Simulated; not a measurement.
# IrAs, a composed functional: a self-consistent calculation at fixed positions

Program: an electronic-structure code (development build), plane waves with its own PAW datasets. The cell is a known structure type with other elements put in, at an estimated volume. It was generated, and needn't be a real material.

## Input

Lengths are in Å, energies in eV and positions fractional. Keys for the starting density, mixing and convergence are left out.

```yaml
crystal:
  lattice:
    - [3.41734213, 0.0, 0.0]
    - [0.0, 3.41734213, 0.0]
    - [0.0, 0.0, 3.41734213]
  atoms:
    - { symbol: Ir, position: [0.5, 0.5, 0.5] }
    - { symbol: As, position: [0.0, 0.0, 0.0] }
kpoints:
  mp_grid: { grid: [5, 5, 5], shift: [0.5, 0.5, 0.5] }
magnetization:
  spin_polarized: false
scf:
  occupations: { method: fermi_dirac, width: 0.0486 }
  lower_state_search: "off"
hamiltonian:
  pseudopotentials: { kind: paw }
  xc: { exchange: r2scan, correlation: pbesol }
basis:
  ecutwfc: 500
```

## Result

- Free energy: -16830.0798 eV per cell, -8415.0399 eV per atom (its zero depends on the PAW datasets)
- Energy extrapolated to zero smearing: -16830.0645 eV per cell
- Valence electrons: 32
- k-points at the start of the run: 10
- Spin: not polarised

Electrons near each atom are the smooth valence density's integral over a sphere (radii in Å: Ir 1.40, As 1.40). The spheres may overlap, only waves up to 11 Å⁻¹ are summed, and the values aren't ionic charges.

| Atom | Electrons |
|---|---|
| Ir 1 | 15.52 |
| As 2 | 13.74 |

Long-wave Fourier components of the smooth valence density, as its integral over the cell times exp(-iG·r), in electrons:

| h k l | d, Å | Re | Im |
|---|---|---|---|
| 0 0 1 | 3.417 | -0.36 | 0.00 |
| 0 1 0 | 3.417 | -0.36 | 0.00 |
| 1 0 0 | 3.417 | -0.36 | 0.00 |
| 0 1 1 | 2.416 | 16.2 | 0.00 |
| 0 1 -1 | 2.416 | 16.2 | 0.00 |
| 1 0 1 | 2.416 | 16.2 | 0.00 |
| 1 0 -1 | 2.416 | 16.2 | 0.00 |
| 1 1 0 | 2.416 | 16.2 | 0.00 |
| 1 -1 0 | 2.416 | 16.2 | 0.00 |
| 1 1 1 | 1.973 | 1.45 | 0.00 |
| 1 1 -1 | 1.973 | 1.45 | 0.00 |
| 1 -1 1 | 1.973 | 1.45 | 0.00 |
| 1 -1 -1 | 1.973 | 1.45 | 0.00 |
| 0 0 2 | 1.709 | 10.1 | 0.00 |

This state isn't known to be the ground state.
